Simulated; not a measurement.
# F6Br2N2CCl2Sr2, PBE: a self-consistent calculation at fixed positions

Program: an electronic-structure code (development build), plane waves with its own PAW datasets. The cell is a stack of two films. It was generated, and needn't be a real material.

## Input

Lengths are in Å, energies in eV and positions fractional. Keys for the starting density, mixing and convergence are left out.

```yaml
crystal:
  lattice:
    - [7.108266, 0.072511, -0.056591]
    - [0.045824, 4.506641, 0.008143]
    - [-0.075969, 0.017297, 9.713666]
  atoms:
    - { symbol: F, position: [0.385073, 0.24714, 0.407547] }
    - { symbol: F, position: [0.892417, 0.257836, 0.059041] }
    - { symbol: F, position: [0.1384, 0.819771, 0.197249] }
    - { symbol: F, position: [0.643288, 0.658854, 0.251224] }
    - { symbol: F, position: [0.059999, 0.409624, 0.344124] }
    - { symbol: F, position: [0.541533, 0.058476, 0.113886] }
    - { symbol: Br, position: [0.289603, 0.515113, 0.297958] }
    - { symbol: Br, position: [0.771481, 0.922639, 0.152172] }
    - { symbol: "N", position: [0.646605, 0.131251, 0.529159] }
    - { symbol: "N", position: [0.583971, 0.632146, 0.809398] }
    - { symbol: C, position: [0.670123, 0.641251, 0.934178] }
    - { symbol: Cl, position: [4.8e-05, 0.145172, 0.803564] }
    - { symbol: Cl, position: [0.251068, 0.642098, 0.555085] }
    - { symbol: Sr, position: [0.403651, 0.143473, 0.744999] }
    - { symbol: Sr, position: [0.841066, 0.63866, 0.605324] }
kpoints:
  mp_grid: { grid: [3, 4, 2], shift: [0.5, 0.0, 0.0] }
magnetization:
  spin_polarized: false
scf:
  occupations: { method: fermi_dirac }
  lower_state_search: "off"
hamiltonian:
  pseudopotentials: { kind: paw }
  xc: pbe
basis:
  ecutwfc: 420
```

## Result

- Free energy: -20673.5861 eV per cell, -1378.2391 eV per atom (its zero depends on the PAW datasets)
- Energy extrapolated to zero smearing: -20673.4265 eV per cell
- Valence electrons: 104
- k-points at the start of the run: 14
- Spin: not polarised

Electrons near each atom are the smooth valence density's integral over a sphere (radii in Å: F 0.96, Br 1.40, N 1.02, C 1.06, Cl 1.28, Sr 1.40). The spheres may overlap, only waves up to 11 Å⁻¹ are summed, and the values aren't ionic charges.

| Atom | Electrons |
|---|---|
| F 1 | 6.73 |
| F 2 | 6.60 |
| F 3 | 6.63 |
| F 4 | 6.70 |
| F 5 | 6.68 |
| F 6 | 6.68 |
| Br 7 | 6.97 |
| Br 8 | 6.72 |
| N 9 | 4.33 |
| N 10 | 5.01 |
| C 11 | 3.82 |
| Cl 12 | 6.19 |
| Cl 13 | 6.28 |
| Sr 14 | 7.97 |
| Sr 15 | 7.96 |

Long-wave Fourier components of the smooth valence density, as its integral over the cell times exp(-iG·r), in electrons:

| h k l | d, Å | Re | Im |
|---|---|---|---|
| 0 0 1 | 9.713 | -4.98 | -11.0 |
| 1 0 0 | 7.106 | -5.11 | 4.55 |
| 1 0 -1 | 5.779 | 5.42 | 15.8 |
| 1 0 1 | 5.692 | -1.74 | 11.1 |
| 0 0 2 | 4.856 | -13.4 | -8.25 |
| 0 1 0 | 4.506 | -2.93 | -2.54 |
| 0 1 1 | 4.093 | 15.8 | 2.55 |
| 0 1 -1 | 4.082 | 8.54 | -2.71 |
| 1 0 -2 | 4.040 | -10.8 | 9.55 |
| 1 0 2 | 3.980 | 13.5 | 5.02 |
| 1 1 0 | 3.841 | -11.6 | 2.14 |
| 1 -1 0 | 3.771 | -0.32 | 2.09 |
| 1 1 -1 | 3.578 | -0.57 | -14.4 |
| 1 1 1 | 3.565 | 16.1 | -13.3 |

This state isn't known to be the ground state.
